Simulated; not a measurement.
# Tl2In2, a composed functional: a self-consistent calculation at fixed positions

Program: an electronic-structure code (development build), plane waves with its own PAW datasets. The cell is a known structure type with other elements put in, then strained and with its atoms displaced. It was generated, and needn't be a real material.

## Input

Lengths are in Å, energies in eV and positions fractional. Keys for the starting density, mixing and convergence are left out.

```yaml
crystal:
  lattice:
    - [5.009003, -0.134088, 0.05718]
    - [-0.134088, 5.04101, -0.028495]
    - [0.048936, -0.024387, 4.529644]
  atoms:
    - { symbol: Tl, position: [0.461174, 0.5245, 0.028889] }
    - { symbol: In, position: [0.065336, 0.530259, 0.515344] }
    - { symbol: In, position: [0.50844, 0.995103, 0.546087] }
    - { symbol: Tl, position: [0.037863, 0.0058, 0.011588] }
kpoints:
  mp_grid: { grid: [4, 4, 4], shift: [0.5, 0.5, 0.5] }
magnetization:
  spin_polarized: false
scf:
  occupations: { method: gaussian, width: 0.0533 }
  lower_state_search: "off"
hamiltonian:
  pseudopotentials: { kind: paw }
  xc: { exchange: { slater: 0.84, rpw86: 0.16 }, correlation: vwn5 }
basis:
  ecutwfc: 420
```

## Result

- Free energy: -33440.5147 eV per cell, -8360.1287 eV per atom (its zero depends on the PAW datasets)
- Energy extrapolated to zero smearing: -33440.5131 eV per cell
- Valence electrons: 52
- k-points at the start of the run: 32
- Spin: not polarised

Electrons near each atom are the smooth valence density's integral over a sphere (radii in Å: Tl 1.40, In 1.40). The spheres may overlap, only waves up to 11 Å⁻¹ are summed, and the values aren't ionic charges.

| Atom | Electrons |
|---|---|
| Tl 1 | 11.30 |
| In 2 | 11.41 |
| In 3 | 11.38 |
| Tl 4 | 11.28 |

Long-wave Fourier components of the smooth valence density, as its integral over the cell times exp(-iG·r), in electrons:

| h k l | d, Å | Re | Im |
|---|---|---|---|
| 0 1 0 | 5.035 | 0.28 | 3.46 |
| 1 0 0 | 5.003 | -0.83 | -8.37 |
| 0 0 1 | 4.529 | -0.40 | 1.36 |
| 1 -1 0 | 3.647 | -1.54 | 4.19 |
| 1 1 0 | 3.458 | 0.13 | 3.52 |
| 1 0 1 | 3.394 | 0.22 | -1.63 |
| 0 1 -1 | 3.384 | 0.39 | -3.34 |
| 0 1 1 | 3.350 | 0.32 | 1.48 |
| 1 0 -1 | 3.322 | 0.76 | 0.06 |
| 1 -1 1 | 2.873 | 26.4 | -5.27 |
| 1 -1 -1 | 2.809 | 25.7 | 3.25 |
| 1 1 1 | 2.759 | 24.1 | -9.31 |
| 1 1 -1 | 2.738 | 24.7 | -1.09 |
| 0 2 0 | 2.518 | 23.0 | -4.04 |

This state isn't known to be the ground state.
